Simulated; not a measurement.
# Fe3O7ClPb4, r2SCAN +U: a self-consistent calculation at fixed positions

Program: an electronic-structure code (development build), plane waves with its own PAW datasets. The cell is a crystal's, with a point defect. It was generated, and needn't be a real material.

## Input

Lengths are in Å, energies in eV and positions fractional. Keys for the starting density, mixing and convergence are left out.

```yaml
crystal:
  lattice:
    - [4.079438, 0.049724, -0.034933]
    - [0.049724, 3.760374, 0.00766]
    - [-0.136593, 0.029951, 14.989126]
  atoms:
    - { symbol: Fe, position: [0.998992, 0.006268, 0.491766] }
    - { symbol: O, position: [0.002653, 0.512502, 0.49415] }
    - { symbol: O, position: [0.492171, 0.011572, 0.50707] }
    - { symbol: Cl, position: [0.990761, 0.995705, 0.000194] }
    - { symbol: Pb, position: [0.473995, 0.513174, 0.098555] }
    - { symbol: Pb, position: [0.47584, 0.499836, 0.876114] }
    - { symbol: Pb, position: [0.52229, 0.514132, 0.382998] }
    - { symbol: Pb, position: [0.471689, 0.541335, 0.617423] }
    - { symbol: Fe, position: [0.03341, 0.014019, 0.239234] }
    - { symbol: Fe, position: [0.975047, 0.981495, 0.754949] }
    - { symbol: O, position: [0.092911, 0.961668, 0.364082] }
    - { symbol: O, position: [0.012898, 0.451265, 0.215445] }
    - { symbol: O, position: [0.503882, 0.938575, 0.203039] }
    - { symbol: O, position: [0.015404, 0.517834, 0.780964] }
    - { symbol: O, position: [0.509816, 0.007573, 0.776931] }
kpoints:
  mp_grid: { grid: [5, 5, 2], shift: [0.0, 0.5, 0.0] }
magnetization:
  spin_polarized: false
scf:
  occupations: { method: fermi_dirac, width: 0.1408 }
  lower_state_search: "off"
hamiltonian:
  pseudopotentials: { kind: paw }
  xc: r2scan
  hubbard:
    projectors: all-electron-ortho-atomic
    sites:
      - { species: Fe, l: d, u_eff: 5.47 }
      - { species: O, l: p, u_eff: 2.33 }
basis:
  ecutwfc: 500
```

## Result

- Free energy: -66183.8480 eV per cell, -4412.2565 eV per atom (its zero depends on the PAW datasets)
- Energy extrapolated to zero smearing: -66183.7175 eV per cell
- Valence electrons: 153
- k-points at the start of the run: 26
- Spin: not polarised

Electrons near each atom are the smooth valence density's integral over a sphere (radii in Å: Fe 1.40, O 0.95, Cl 1.28, Pb 1.40). The spheres may overlap, only waves up to 11 Å⁻¹ are summed, and the values aren't ionic charges.

| Atom | Electrons |
|---|---|
| Fe 1 | 16.33 |
| O 2 | 5.77 |
| O 3 | 5.70 |
| Cl 4 | 6.23 |
| Pb 5 | 11.85 |
| Pb 6 | 11.87 |
| Pb 7 | 11.76 |
| Pb 8 | 11.80 |
| Fe 9 | 16.44 |
| Fe 10 | 15.96 |
| O 11 | 5.72 |
| O 12 | 5.76 |
| O 13 | 5.66 |
| O 14 | 5.78 |
| O 15 | 5.71 |

Eigenvalues of the Hubbard occupation matrices (for one spin):

- Fe 1 3d: 0.11 0.17 0.96 0.98 0.99
- O 2 2p: 0.81 0.85 0.88
- O 3 2p: 0.82 0.85 0.86
- Fe 9 3d: 0.14 0.22 0.80 0.98 0.99
- Fe 10 3d: 0.07 0.18 0.94 0.99 1.00
- O 11 2p: 0.82 0.84 0.86
- O 12 2p: 0.81 0.83 0.87
- O 13 2p: 0.83 0.84 0.87
- O 14 2p: 0.83 0.84 0.89
- O 15 2p: 0.84 0.85 0.86

Long-wave Fourier components of the smooth valence density, as its integral over the cell times exp(-iG·r), in electrons:

| h k l | d, Å | Re | Im |
|---|---|---|---|
| 0 0 1 | 14.987 | -17.4 | -3.44 |
| 0 0 2 | 7.494 | -12.1 | 5.34 |
| 0 0 3 | 4.996 | -29.5 | -9.47 |
| 1 0 0 | 4.078 | 9.74 | -7.37 |
| 1 0 -1 | 3.953 | -5.69 | 5.77 |
| 1 0 1 | 3.917 | -15.3 | -5.30 |
| 0 1 0 | 3.760 | 11.1 | 5.76 |
| 0 0 4 | 3.747 | 25.9 | -0.53 |
| 0 1 1 | 3.650 | -12.7 | -6.21 |
| 0 1 -1 | 3.643 | -8.20 | 2.96 |
| 1 0 -2 | 3.609 | -12.2 | -4.97 |
| 1 0 2 | 3.555 | -13.3 | 6.79 |
| 0 1 2 | 3.366 | -11.5 | 1.96 |
| 0 1 -2 | 3.354 | -13.4 | -3.70 |

This state isn't known to be the ground state.
